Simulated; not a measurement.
# O6Se2Ag6N2, a composed functional: a self-consistent calculation at fixed positions

Program: an electronic-structure code (development build), plane waves with its own PAW datasets. The cell is strained, with displaced atoms. It was generated, and needn't be a real material.

## Input

Lengths are in Å, energies in eV and positions fractional. Keys for the starting density, mixing and convergence are left out.

```yaml
crystal:
  lattice:
    - [4.165845, 2.25721, 3.894411]
    - [-4.155945, 2.429074, 3.772609]
    - [0.153789, -5.067637, 4.07926]
  atoms:
    - { symbol: O, position: [0.170343, 0.116191, 0.845292] }
    - { symbol: O, position: [0.847436, 0.180257, 0.129112] }
    - { symbol: O, position: [0.153099, 0.841969, 0.192646] }
    - { symbol: O, position: [0.333637, 0.659111, 0.66114] }
    - { symbol: O, position: [0.653512, 0.678959, 0.328332] }
    - { symbol: O, position: [0.699704, 0.328213, 0.647352] }
    - { symbol: Se, position: [0.008643, 0.024027, 0.002307] }
    - { symbol: Se, position: [0.481174, 0.517858, 0.512144] }
    - { symbol: Ag, position: [0.948848, 0.844834, 0.526267] }
    - { symbol: Ag, position: [0.528368, 0.987875, 0.801941] }
    - { symbol: Ag, position: [0.831044, 0.506934, 0.980445] }
    - { symbol: Ag, position: [0.034361, 0.329125, 0.482448] }
    - { symbol: Ag, position: [0.341814, 0.500245, 0.02361] }
    - { symbol: Ag, position: [0.500588, 0.014743, 0.330466] }
    - { symbol: "N", position: [0.883727, 0.846473, 0.851754] }
    - { symbol: "N", position: [0.396849, 0.328012, 0.355022] }
kpoints:
  mp_grid: { grid: [3, 3, 3], shift: [0.0, 0.0, 0.0] }
magnetization:
  spin_polarized: false
scf:
  occupations: { method: fermi_dirac }
  lower_state_search: "off"
hamiltonian:
  pseudopotentials: { kind: paw }
  xc: { exchange: slater, correlation: none }
basis:
  ecutwfc: 420
```

## Result

- Free energy: -58558.4532 eV per cell, -3659.9033 eV per atom (its zero depends on the PAW datasets)
- Energy extrapolated to zero smearing: -58558.4389 eV per cell
- Valence electrons: 192
- k-points at the start of the run: 14
- Spin: not polarised

Electrons near each atom are the smooth valence density's integral over a sphere (radii in Å: O 0.95, Se 1.40, Ag 1.40, N 1.02). The spheres may overlap, only waves up to 11 Å⁻¹ are summed, and the values aren't ionic charges.

| Atom | Electrons |
|---|---|
| O 1 | 6.07 |
| O 2 | 5.92 |
| O 3 | 5.48 |
| O 4 | 5.89 |
| O 5 | 5.56 |
| O 6 | 5.46 |
| Se 7 | 18.82 |
| Se 8 | 17.42 |
| Ag 9 | 17.95 |
| Ag 10 | 17.88 |
| Ag 11 | 17.95 |
| Ag 12 | 17.93 |
| Ag 13 | 17.79 |
| Ag 14 | 18.11 |
| N 15 | 4.84 |
| N 16 | 4.90 |

Long-wave Fourier components of the smooth valence density, as its integral over the cell times exp(-iG·r), in electrons:

| h k l | d, Å | Re | Im |
|---|---|---|---|
| 0 0 1 | 6.445 | -2.86 | 2.27 |
| 0 1 0 | 6.090 | 3.25 | -0.45 |
| 1 0 0 | 6.069 | -0.73 | 3.49 |
| 1 0 1 | 4.718 | 4.87 | 2.53 |
| 0 1 1 | 4.546 | -2.04 | 1.03 |
| 1 1 0 | 4.455 | 4.60 | 0.85 |
| 0 1 -1 | 4.316 | 6.33 | -4.38 |
| 1 0 -1 | 4.169 | 14.4 | -2.06 |
| 1 -1 0 | 4.157 | 11.3 | 7.86 |
| 1 1 1 | 3.908 | 7.96 | -6.27 |
| 1 -1 1 | 3.574 | -0.82 | -6.13 |
| 1 1 -1 | 3.462 | 8.02 | -6.86 |
| 1 -1 -1 | 3.418 | -2.75 | -4.30 |
| 0 0 2 | 3.223 | 42.2 | 14.0 |

This state isn't known to be the ground state.
